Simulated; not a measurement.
# PtCs2Cl6, r2SCAN: a self-consistent calculation at fixed positions

Program: an electronic-structure code (development build), plane waves with its own PAW datasets. The cell is a known structure type with other elements put in, then strained and with its atoms displaced. It was generated, and needn't be a real material. It carries a charge of +2 e.

## Input

Lengths are in Å, energies in eV and positions fractional. Keys for the starting density, mixing and convergence are left out.

```yaml
crystal:
  lattice:
    - [-0.0575, 4.99839, 4.793798]
    - [4.887646, 0.012177, 4.72412]
    - [4.887262, 4.928328, 0.012561]
  atoms:
    - { symbol: Pt, position: [0.002663, 0.010345, 0.994581] }
    - { symbol: Cs, position: [0.246567, 0.246474, 0.251823] }
    - { symbol: Cs, position: [0.749251, 0.753782, 0.748984] }
    - { symbol: Cl, position: [0.76589, 0.23331, 0.238253] }
    - { symbol: Cl, position: [0.237371, 0.76744, 0.229709] }
    - { symbol: Cl, position: [0.23779, 0.758511, 0.770225] }
    - { symbol: Cl, position: [0.770944, 0.23499, 0.76102] }
    - { symbol: Cl, position: [0.239013, 0.241267, 0.767313] }
    - { symbol: Cl, position: [0.759457, 0.768256, 0.241869] }
kpoints:
  mp_grid: { grid: [3, 3, 3], shift: [0.5, 0.0, 0.5] }
magnetization:
  spin_polarized: false
scf:
  occupations: { method: fermi_dirac }
  lower_state_search: "off"
hamiltonian:
  pseudopotentials: { kind: paw }
  xc: r2scan
total_charge: 2
basis:
  ecutwfc: 500
```

## Result

- Free energy: -30430.8044 eV per cell, -3381.2005 eV per atom (its zero depends on the PAW datasets)
- Energy extrapolated to zero smearing: -30430.5915 eV per cell
- Valence electrons: 76
- k-points at the start of the run: 14
- Spin: not polarised

Electrons near each atom are the smooth valence density's integral over a sphere (radii in Å: Pt 1.40, Cs 1.40, Cl 1.28). The spheres may overlap, only waves up to 11 Å⁻¹ are summed, and the values aren't ionic charges.

| Atom | Electrons |
|---|---|
| Pt 1 | 17.12 |
| Cs 2 | 6.65 |
| Cs 3 | 6.65 |
| Cl 4 | 6.12 |
| Cl 5 | 6.11 |
| Cl 6 | 6.10 |
| Cl 7 | 6.12 |
| Cl 8 | 6.17 |
| Cl 9 | 6.11 |

Long-wave Fourier components of the smooth valence density, as the integral over the cell of the density times exp(-iG·r), in electrons:

| h k l | d, Å | Re | Im |
|---|---|---|---|
| 1 0 0 | 5.703 | 18.3 | -0.29 |
| 1 1 1 | 5.614 | 17.8 | -0.77 |
| 0 0 1 | 5.596 | 18.2 | 0.47 |
| 0 1 0 | 5.593 | 18.4 | -0.96 |
| 1 0 1 | 4.957 | 13.7 | -0.56 |
| 0 1 1 | 4.916 | 13.6 | -0.80 |
| 1 1 0 | 4.752 | 13.5 | -1.25 |
| 1 -1 0 | 3.511 | 11.8 | 1.44 |
| 1 1 2 | 3.470 | 11.6 | -0.66 |
| 2 1 1 | 3.459 | 11.5 | -0.15 |
| 1 0 -1 | 3.437 | 11.4 | -1.32 |
| 0 1 -1 | 3.402 | 11.3 | -0.45 |
| 1 2 1 | 3.397 | 11.3 | -0.81 |
| 2 0 1 | 3.002 | 9.34 | 0.03 |

This state isn't known to be the ground state.
